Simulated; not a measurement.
# Br4Hf2, revPBE0: a self-consistent calculation at fixed positions

Program: an electronic-structure code (development build), plane waves with its own PAW datasets. The cell is a known structure type with other elements put in, then strained and with its atoms displaced. It was generated, and needn't be a real material.

## Input

Lengths are in Å, energies in eV and positions fractional. Keys for the starting density, mixing and convergence are left out.

```yaml
crystal:
  lattice:
    - [4.340592, 0.015554, -0.031232]
    - [2.139438, -8.62689, -0.102644]
    - [0.030968, -0.043496, -4.26482]
  atoms:
    - { symbol: Br, position: [0.519934, 0.099628, 0.755762] }
    - { symbol: Br, position: [0.595943, 0.854656, 0.196882] }
    - { symbol: Hf, position: [0.051303, 0.805413, 0.662208] }
    - { symbol: Hf, position: [0.887875, 0.234339, 0.183258] }
    - { symbol: Br, position: [0.752471, 0.514182, 0.724848] }
    - { symbol: Br, position: [0.273639, 0.485075, 0.30465] }
kpoints:
  mp_grid: { grid: [3, 1, 3], shift: [0, 0, 0] }
magnetization:
  spin_polarized: false
scf:
  occupations: { method: fermi_dirac }
hamiltonian:
  pseudopotentials: { kind: paw }
  xc: revpbe0
basis:
  ecutwfc: 420
```

## Result

The hybrid ran on the mesh above. Its free energy and density were then corrected to a 4×2×4 mesh, by adding the change that a revPBE run showed between the two meshes.

- Free energy: -42602.7369 eV per cell, -7100.4562 eV per atom (its zero depends on the PAW datasets)
- Valence electrons: 80
- k-points at the start of the run: 5
- Spin: not polarised

Electrons near each atom are the smooth valence density's integral over a sphere (radii in Å: Br 1.40, Hf 1.40). The spheres may overlap, only waves up to 11 Å⁻¹ are summed, and the values aren't ionic charges.

| Atom | Electrons |
|---|---|
| Br 1 | 6.08 |
| Br 2 | 6.15 |
| Hf 3 | 23.50 |
| Hf 4 | 23.43 |
| Br 5 | 6.13 |
| Br 6 | 6.13 |

Long-wave Fourier components of the smooth valence density, as its integral over the cell times exp(-iG·r), in electrons:

| h k l | d, Å | Re | Im |
|---|---|---|---|
| 0 1 0 | 8.633 | 7.05 | -0.08 |
| 0 2 0 | 4.317 | -26.6 | 9.35 |
| 0 0 1 | 4.264 | -3.04 | -0.87 |
| 1 0 0 | 4.217 | 26.5 | 10.0 |
| 1 1 0 | 4.202 | 19.8 | 3.53 |
| 0 1 1 | 3.854 | -28.8 | -12.0 |
| 0 1 -1 | 3.792 | 28.8 | -21.1 |
| 1 -1 0 | 3.478 | -12.1 | -1.61 |
| 1 2 0 | 3.453 | -22.2 | 1.19 |
| 0 2 1 | 3.065 | -7.62 | -0.71 |
| 1 1 1 | 3.022 | -21.3 | -14.9 |
| 1 0 1 | 3.012 | 6.44 | 10.3 |
| 0 2 -1 | 3.003 | 4.61 | -12.3 |
| 1 0 -1 | 2.985 | -14.4 | 6.67 |

This state isn't known to be the ground state.
